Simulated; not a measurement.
# Nb5Sr2O9, PBE: a self-consistent calculation at fixed positions

Program: an electronic-structure code (development build), plane waves with its own PAW datasets. The cell is disordered. It was generated, and needn't be a real material.

## Input

Lengths are in Å, energies in eV and positions fractional. Keys for the starting density, mixing and convergence are left out.

```yaml
crystal:
  lattice:
    - [6.816804, 1.10509, 0.286993]
    - [-0.253977, 6.088973, 0.455911]
    - [0.525521, 0.406469, 5.272507]
  atoms:
    - { symbol: Nb, position: [0.978431, 0.759622, 0.594648] }
    - { symbol: Nb, position: [0.862479, 0.336484, 0.538327] }
    - { symbol: Nb, position: [0.316332, 0.82011, 0.810688] }
    - { symbol: Nb, position: [0.462021, 0.241864, 0.624776] }
    - { symbol: Nb, position: [0.701026, 0.310977, 0.07071] }
    - { symbol: Sr, position: [0.613127, 0.845476, 0.328386] }
    - { symbol: Sr, position: [0.239612, 0.398378, 0.16958] }
    - { symbol: O, position: [0.889989, 0.037327, 0.843424] }
    - { symbol: O, position: [0.283724, 0.574544, 0.541795] }
    - { symbol: O, position: [0.929322, 0.630548, 0.23291] }
    - { symbol: O, position: [0.640525, 0.624709, 0.749647] }
    - { symbol: O, position: [0.659589, 0.968898, 0.826804] }
    - { symbol: O, position: [0.13925, 0.387024, 0.746909] }
    - { symbol: O, position: [0.806154, 0.654868, 0.982049] }
    - { symbol: O, position: [0.415527, 0.063303, 0.026122] }
    - { symbol: O, position: [0.272501, 0.838004, 0.249236] }
kpoints:
  mp_grid: { grid: [3, 3, 4], shift: [0.5, 0.0, 0.0] }
magnetization:
  spin_polarized: false
scf:
  occupations: { method: fermi_dirac }
  lower_state_search: "off"
hamiltonian:
  pseudopotentials: { kind: paw }
  xc: pbe
basis:
  ecutwfc: 420
```

## Result

- Free energy: -34941.6902 eV per cell, -2183.8556 eV per atom (its zero depends on the PAW datasets)
- Energy extrapolated to zero smearing: -34941.5255 eV per cell
- Valence electrons: 139
- k-points at the start of the run: 19
- Spin: not polarised

Electrons near each atom are the smooth valence density's integral over a sphere (radii in Å: Nb 1.40, Sr 1.40, O 0.95). The spheres may overlap, only waves up to 11 Å⁻¹ are summed, and the values aren't ionic charges.

| Atom | Electrons |
|---|---|
| Nb 1 | 11.19 |
| Nb 2 | 11.33 |
| Nb 3 | 11.23 |
| Nb 4 | 11.34 |
| Nb 5 | 11.17 |
| Sr 6 | 8.34 |
| Sr 7 | 8.30 |
| O 8 | 5.54 |
| O 9 | 5.61 |
| O 10 | 5.63 |
| O 11 | 5.55 |
| O 12 | 5.52 |
| O 13 | 5.55 |
| O 14 | 5.56 |
| O 15 | 5.62 |
| O 16 | 5.49 |

Long-wave Fourier components of the smooth valence density, as its integral over the cell times exp(-iG·r), in electrons:

| h k l | d, Å | Re | Im |
|---|---|---|---|
| 1 0 0 | 6.797 | -4.71 | 7.08 |
| 0 1 0 | 6.014 | -6.73 | 6.06 |
| 0 0 1 | 5.209 | -1.05 | 17.6 |
| 1 1 0 | 4.750 | -8.23 | 7.54 |
| 1 0 1 | 4.435 | -8.86 | 3.95 |
| 1 -1 0 | 4.293 | -19.0 | -7.46 |
| 0 1 1 | 4.219 | 8.84 | 3.24 |
| 1 1 1 | 3.916 | -5.38 | -1.70 |
| 1 0 -1 | 3.888 | -7.11 | 4.89 |
| 0 1 -1 | 3.706 | 8.41 | -6.72 |
| 2 0 0 | 3.399 | -12.8 | 13.4 |
| 1 -1 -1 | 3.325 | 3.10 | -6.93 |
| 1 -1 1 | 3.301 | -3.18 | 1.57 |
| 1 1 -1 | 3.208 | 0.38 | -11.0 |

This state isn't known to be the ground state.
